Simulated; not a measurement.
# BH2, PBE: a self-consistent calculation at fixed positions

Program: an electronic-structure code (development build), plane waves with its own PAW datasets. The cell is a known structure type with other elements put in, then strained and with its atoms displaced. It was generated, and needn't be a real material.

## Input

Lengths are in Å, energies in eV and positions fractional. Keys for the starting density, mixing and convergence are left out.

```yaml
crystal:
  lattice:
    - [-0.016171, 1.976054, 1.96984]
    - [1.9498, -0.00673, 1.960398]
    - [1.939005, 1.955817, 0.004066]
  atoms:
    - { symbol: B, position: [0.977782, 0.96284, 0.025093] }
    - { symbol: H, position: [0.269337, 0.251557, 0.213475] }
    - { symbol: H, position: [0.815945, 0.736732, 0.706612] }
kpoints:
  mp_grid: { grid: [8, 8, 8], shift: [0.0, 0.0, 0.5] }
magnetization:
  spin_polarized: false
scf:
  occupations: { method: fermi_dirac }
  lower_state_search: "off"
hamiltonian:
  pseudopotentials: { kind: paw }
  xc: pbe
basis:
  ecutwfc: 420
```

## Result

- Free energy: -183.8610 eV per cell, -61.2870 eV per atom (its zero depends on the PAW datasets)
- Energy extrapolated to zero smearing: -183.8521 eV per cell
- Valence electrons: 5
- k-points at the start of the run: 256
- Spin: not polarised

Electrons near each atom are the smooth valence density's integral over a sphere (radii in Å: B 1.15, H 0.66). The spheres may overlap, only waves up to 11 Å⁻¹ are summed, and the values aren't ionic charges.

| Atom | Electrons |
|---|---|
| B 1 | 2.58 |
| H 2 | 0.65 |
| H 3 | 0.66 |

Long-wave Fourier components of the smooth valence density, as its integral over the cell times exp(-iG·r), in electrons:

| h k l | d, Å | Re | Im |
|---|---|---|---|
| 1 0 0 | 2.283 | 0.81 | 0.07 |
| 0 1 0 | 2.268 | 0.60 | 0.16 |
| 1 1 1 | 2.258 | 0.56 | 0.14 |
| 0 0 1 | 2.252 | 0.61 | -0.11 |
| 1 0 1 | 1.969 | -0.41 | 0.00 |
| 1 1 0 | 1.963 | -0.39 | 0.39 |
| 0 1 1 | 1.952 | -0.38 | -0.21 |
| 1 -1 0 | 1.396 | 0.36 | -0.12 |
| 2 1 1 | 1.395 | 0.36 | -0.10 |
| 1 0 -1 | 1.386 | 0.32 | -0.20 |
| 0 1 -1 | 1.385 | 0.35 | -0.10 |
| 1 2 1 | 1.382 | 0.37 | 0.01 |
| 1 1 2 | 1.377 | 0.33 | 0.10 |
| 2 0 1 | 1.193 | -0.12 | -0.01 |

This state isn't known to be the ground state.
